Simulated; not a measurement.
# IrGe3La, a composed functional: a self-consistent calculation at fixed positions

Program: an electronic-structure code (development build), plane waves with its own PAW datasets. The cell is a known structure type with other elements put in, at an estimated volume. It was generated, and needn't be a real material.

## Input

Lengths are in Å, energies in eV and positions fractional. Keys for the starting density, mixing and convergence are left out.

```yaml
crystal:
  lattice:
    - [0.0, 4.452456, 0.0]
    - [4.452456, 0.0, 0.0]
    - [2.226228, 2.226228, -5.114813]
  atoms:
    - { symbol: Ir, position: [0.0, 0.0, 0.0] }
    - { symbol: Ge, position: [0.7599, 0.7599, 0.4802] }
    - { symbol: Ge, position: [0.6088, 0.1088, 0.7824] }
    - { symbol: Ge, position: [0.1088, 0.6088, 0.7824] }
    - { symbol: La, position: [0.3455, 0.3455, 0.309] }
kpoints:
  mp_grid: { grid: [3, 3, 2], shift: [0, 0, 0] }
magnetization:
  spin_polarized: false
scf:
  occupations: { method: methfessel_paxton, width: 0.0273 }
hamiltonian:
  pseudopotentials: { kind: paw }
  xc: { exchange: pbe, correlation: pbe, exx: { coeff: 0.28 } }
basis:
  ecutwfc: 420
```

## Result

The hybrid ran on the mesh above. Its free energy and density were then corrected to a 5×5×4 mesh, by adding the change that a PBE run showed between the two meshes.

- Free energy: -31079.9242 eV per cell, -6215.9848 eV per atom (its zero depends on the PAW datasets)
- Valence electrons: 70
- k-points at the start of the run: 8
- Spin: not polarised

Electrons near each atom are the smooth valence density's integral over a sphere (radii in Å: Ir 1.40, Ge 1.40, La 1.40). The spheres may overlap, only waves up to 11 Å⁻¹ are summed, and the values aren't ionic charges.

| Atom | Electrons |
|---|---|
| Ir 1 | 16.16 |
| Ge 2 | 13.11 |
| Ge 3 | 13.09 |
| Ge 4 | 13.09 |
| La 5 | 8.13 |

Long-wave Fourier components of the smooth valence density, as its integral over the cell times exp(-iG·r), in electrons:

| h k l | d, Å | Re | Im |
|---|---|---|---|
| 0 0 1 | 5.115 | 4.28 | 15.2 |
| 0 1 0 | 4.082 | 10.0 | 6.22 |
| 0 1 1 | 4.082 | 10.0 | -6.21 |
| 1 0 0 | 4.082 | 10.0 | 6.22 |
| 1 0 1 | 4.082 | 10.0 | -6.21 |
| 1 1 1 | 3.148 | 4.73 | 0.00 |
| 1 -1 0 | 3.148 | 4.75 | 0.00 |
| 0 1 2 | 2.707 | 10.4 | 9.67 |
| 0 1 -1 | 2.707 | 10.4 | -9.67 |
| 1 0 2 | 2.707 | 10.4 | 9.67 |
| 1 0 -1 | 2.707 | 10.4 | -9.67 |
| 1 1 0 | 2.681 | -4.94 | 21.7 |
| 1 1 2 | 2.681 | -4.94 | -21.7 |
| 1 -1 1 | 2.681 | -4.94 | -21.7 |

This state isn't known to be the ground state.
